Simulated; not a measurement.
# Ti2O2Cl2, a composed functional: a self-consistent calculation at fixed positions

Program: an electronic-structure code (development build), plane waves with its own PAW datasets. The cell is a known structure type with other elements put in, at an estimated volume. It was generated, and needn't be a real material.

## Input

Lengths are in Å, energies in eV and positions fractional. Keys for the starting density, mixing and convergence are left out.

```yaml
crystal:
  lattice:
    - [3.670573, 0.0, 0.0]
    - [0.0, 3.660433, 0.0]
    - [0.0, 0.0, 7.777153]
  atoms:
    - { symbol: Ti, position: [0.0, 0.5, 0.07], spin: 1.0 }
    - { symbol: Ti, position: [0.5, 0.0, 0.93], spin: 1.0 }
    - { symbol: O, position: [0.0, 0.0, 0.94] }
    - { symbol: O, position: [0.5, 0.5, 0.06] }
    - { symbol: Cl, position: [0.0, 0.0, 0.3] }
    - { symbol: Cl, position: [0.5, 0.5, 0.7] }
kpoints:
  mp_grid: { grid: [5, 5, 3], shift: [0, 0, 0] }
magnetization:
  spin_polarized: true
scf:
  occupations: { method: fermi_dirac }
hamiltonian:
  pseudopotentials: { kind: paw }
  xc:
    exchange: pbe
    correlation: pbe
    exx: { coeff: 0.357, omega: 0.148 }
basis:
  ecutwfc: 420
```

## Result

- Free energy: -8301.7234 eV per cell, -1383.6206 eV per atom (its zero depends on the PAW datasets)
- Energy extrapolated to zero smearing: -8301.7234 eV per cell
- Valence electrons: 50
- k-points at the start of the run: 18
- Spin: collinear
- Total spin moment of the cell: about 2.0 μB

Electrons near each atom are the smooth valence density's integral over a sphere (radii in Å: Ti 1.40, O 0.95, Cl 1.28). The spheres may overlap, only waves up to 11 Å⁻¹ are summed, and the values aren't ionic charges. The spin moments are the program's own, from other spheres that don't overlap.

| Atom | Electrons | Spin moment, μB |
|---|---|---|
| Ti 1 | 11.81 | 0.64 |
| Ti 2 | 11.81 | 0.64 |
| O 3 | 5.96 | -0.01 |
| O 4 | 5.96 | -0.01 |
| Cl 5 | 6.25 | 0.01 |
| Cl 6 | 6.25 | 0.01 |

Long-wave Fourier components of the smooth valence density, as its integral over the cell times exp(-iG·r), in electrons:

| h k l | d, Å | Re | Im |
|---|---|---|---|
| 0 0 1 | 7.777 | 26.3 | 0.00 |
| 0 0 2 | 3.889 | 10.6 | 0.00 |
| 1 0 1 | 3.319 | 0.00 | -10.7 |
| 1 0 -1 | 3.319 | 0.00 | 10.7 |
| 0 1 1 | 3.312 | 0.00 | 2.38 |
| 0 1 -1 | 3.312 | 0.00 | -2.38 |
| 1 0 2 | 2.669 | 0.00 | -1.17 |
| 1 0 -2 | 2.669 | 0.00 | 1.17 |
| 0 1 2 | 2.665 | 0.00 | 19.1 |
| 0 1 -2 | 2.665 | 0.00 | -19.1 |
| 0 0 3 | 2.592 | 11.0 | 0.00 |
| 1 1 0 | 2.592 | 0.81 | 0.00 |
| 1 -1 0 | 2.592 | 0.99 | 0.00 |
| 1 1 1 | 2.459 | -5.29 | 0.00 |

This state isn't known to be the ground state.
